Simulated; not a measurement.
# CrN, r2SCAN +U with spin-orbit coupling: a self-consistent calculation at fixed positions

Program: an electronic-structure code (development build), plane waves with its own PAW datasets. The cell matches entry 1010974 of the Crystallography Open Database, at 0.989 times its volume per atom.

## Input

Lengths are in Å, energies in eV and positions fractional. Keys for the starting density, mixing and convergence are left out.

```yaml
crystal:
  lattice:
    - [0.0, 2.064105, 2.064105]
    - [2.064105, 0.0, 2.064105]
    - [2.064105, 2.064105, 0.0]
  atoms:
    - { symbol: Cr, position: [0.0, 0.0, 0.0], spin: 3, spin_axis: [-0.15341, 0.17764, 0.97207] }
    - { symbol: "N", position: [0.5, 0.5, 0.5] }
kpoints:
  mp_grid: { grid: [7, 7, 7], shift: [0.0, 0.0, 0.0] }
magnetization:
  noncollinear: true
  spin_orbit: true
scf:
  occupations: { method: fermi_dirac }
hamiltonian:
  pseudopotentials: { kind: paw_fr }
  xc: r2scan
  hubbard:
    projectors: all-electron-ortho-atomic
    sites: [{ species: Cr, l: d, u_eff: 4.09 }]
basis:
  ecutwfc: 500
```

## Result

- Free energy: -3765.5883 eV per cell, -1882.7942 eV per atom (its zero depends on the PAW datasets)
- Energy extrapolated to zero smearing: -3765.5868 eV per cell
- Valence electrons: 19
- k-points at the start of the run: 172
- Spin: spinor wavefunctions
- Total spin moment of the cell: about (-0.5, 0.5, 2.9) μB

Electrons near each atom are the smooth valence density's integral over a sphere (radii in Å: Cr 1.40, N 1.02). The spheres may overlap, only waves up to 11 Å⁻¹ are summed, and the values aren't ionic charges. The spin moments are the program's own, under a smooth weight round each atom that overlaps its neighbours', so an atom can show some of a neighbour's spin and they needn't add up to the total.

| Atom | Electrons | Spin moment (x, y, z), μB |
|---|---|---|
| Cr 1 | 14.03 | -0.42, 0.48, 2.65 |
| N 2 | 5.16 | -0.08, 0.09, 0.50 |

Eigenvalues of the Hubbard occupation matrices (spin and orbital together):

- Cr 1 3d: 0.08 0.08 0.08 0.25 0.25 0.38 0.38 0.99 0.99 0.99

Long-wave Fourier components of the smooth valence density, as its integral over the cell times exp(-iG·r), in electrons:

| h k l | d, Å | Re | Im |
|---|---|---|---|
| 0 0 1 | 2.383 | 5.08 | 0.00 |
| 0 1 0 | 2.383 | 5.08 | 0.00 |
| 1 0 0 | 2.383 | 5.08 | 0.00 |
| 1 1 1 | 2.383 | 5.08 | 0.00 |
| 0 1 1 | 2.064 | 9.10 | 0.00 |
| 1 0 1 | 2.064 | 9.10 | 0.00 |
| 1 1 0 | 2.064 | 9.10 | 0.00 |
| 0 1 -1 | 1.460 | 5.25 | 0.00 |
| 1 0 -1 | 1.460 | 5.25 | 0.00 |
| 1 1 2 | 1.460 | 5.25 | 0.00 |
| 1 2 1 | 1.460 | 5.25 | 0.00 |
| 1 -1 0 | 1.460 | 5.25 | 0.00 |
| 2 1 1 | 1.460 | 5.25 | 0.00 |
| 0 1 2 | 1.245 | 2.58 | 0.00 |

This state isn't known to be the ground state.
